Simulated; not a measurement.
# Dy2Mg4, PBE: a self-consistent calculation at fixed positions

Program: an electronic-structure code (development build), plane waves with its own PAW datasets. The cell is a known structure type with other elements put in, at an estimated volume. It was generated, and needn't be a real material.

## Input

Lengths are in Å, energies in eV and positions fractional. Keys for the starting density, mixing and convergence are left out.

```yaml
crystal:
  lattice:
    - [0.0, 4.26786939, 4.26786939]
    - [4.26786939, 0.0, 4.26786939]
    - [4.26786939, 4.26786939, 0.0]
  atoms:
    - { symbol: Dy, position: [0.0, 0.0, 0.0], spin: 5.0 }
    - { symbol: Dy, position: [0.25, 0.25, 0.25], spin: 5.0 }
    - { symbol: Mg, position: [0.625, 0.625, 0.625] }
    - { symbol: Mg, position: [0.125, 0.625, 0.625] }
    - { symbol: Mg, position: [0.625, 0.625, 0.125] }
    - { symbol: Mg, position: [0.625, 0.125, 0.625] }
kpoints:
  mp_grid: { grid: [4, 4, 4], shift: [0.0, 0.0, 0.0] }
magnetization:
  spin_polarized: true
scf:
  occupations: { method: tetrahedron }
hamiltonian:
  pseudopotentials: { kind: paw }
  xc: pbe
basis:
  ecutwfc: 420
```

## Result

- Free energy: -28906.4810 eV per cell, -4817.7468 eV per atom (its zero depends on the PAW datasets)
- Valence electrons: 80
- k-points at the start of the run: 36 (the crystal's symmetry wasn't imposed)
- Spin: collinear
- Total spin moment of the cell: about 9.5 μB

Electrons near each atom are the smooth valence density's integral over a sphere (radii in Å: Dy 1.40, Mg 1.40). The spheres may overlap, only waves up to 11 Å⁻¹ are summed, and the values aren't ionic charges. The spin moments are the program's own, from other spheres that don't overlap.

| Atom | Electrons | Spin moment, μB |
|---|---|---|
| Dy 1 | 17.74 | 4.61 |
| Dy 2 | 17.74 | 4.61 |
| Mg 3 | 8.94 | 0.01 |
| Mg 4 | 8.94 | 0.01 |
| Mg 5 | 8.94 | 0.01 |
| Mg 6 | 8.94 | 0.01 |

Long-wave Fourier components of the smooth valence density, as its integral over the cell times exp(-iG·r), in electrons:

| h k l | d, Å | Re | Im |
|---|---|---|---|
| 0 0 1 | 4.928 | 4.22 | -4.22 |
| 0 1 0 | 4.928 | 4.22 | -4.22 |
| 1 0 0 | 4.928 | 4.22 | -4.22 |
| 1 1 1 | 4.928 | 4.22 | 4.22 |
| 0 1 -1 | 3.018 | 25.2 | 0.00 |
| 1 0 -1 | 3.018 | 25.2 | 0.00 |
| 1 1 2 | 3.018 | 25.2 | 0.00 |
| 1 2 1 | 3.018 | 25.2 | 0.00 |
| 1 -1 0 | 3.018 | 25.2 | 0.00 |
| 2 1 1 | 3.018 | 25.2 | 0.00 |
| 0 1 2 | 2.574 | 20.6 | 20.6 |
| 0 2 1 | 2.574 | 20.6 | 20.6 |
| 1 0 2 | 2.574 | 20.6 | 20.6 |
| 1 1 -1 | 2.574 | 20.6 | -20.6 |

This state isn't known to be the ground state. An open f shell has many self-consistent states, and a run often ends in a higher one.
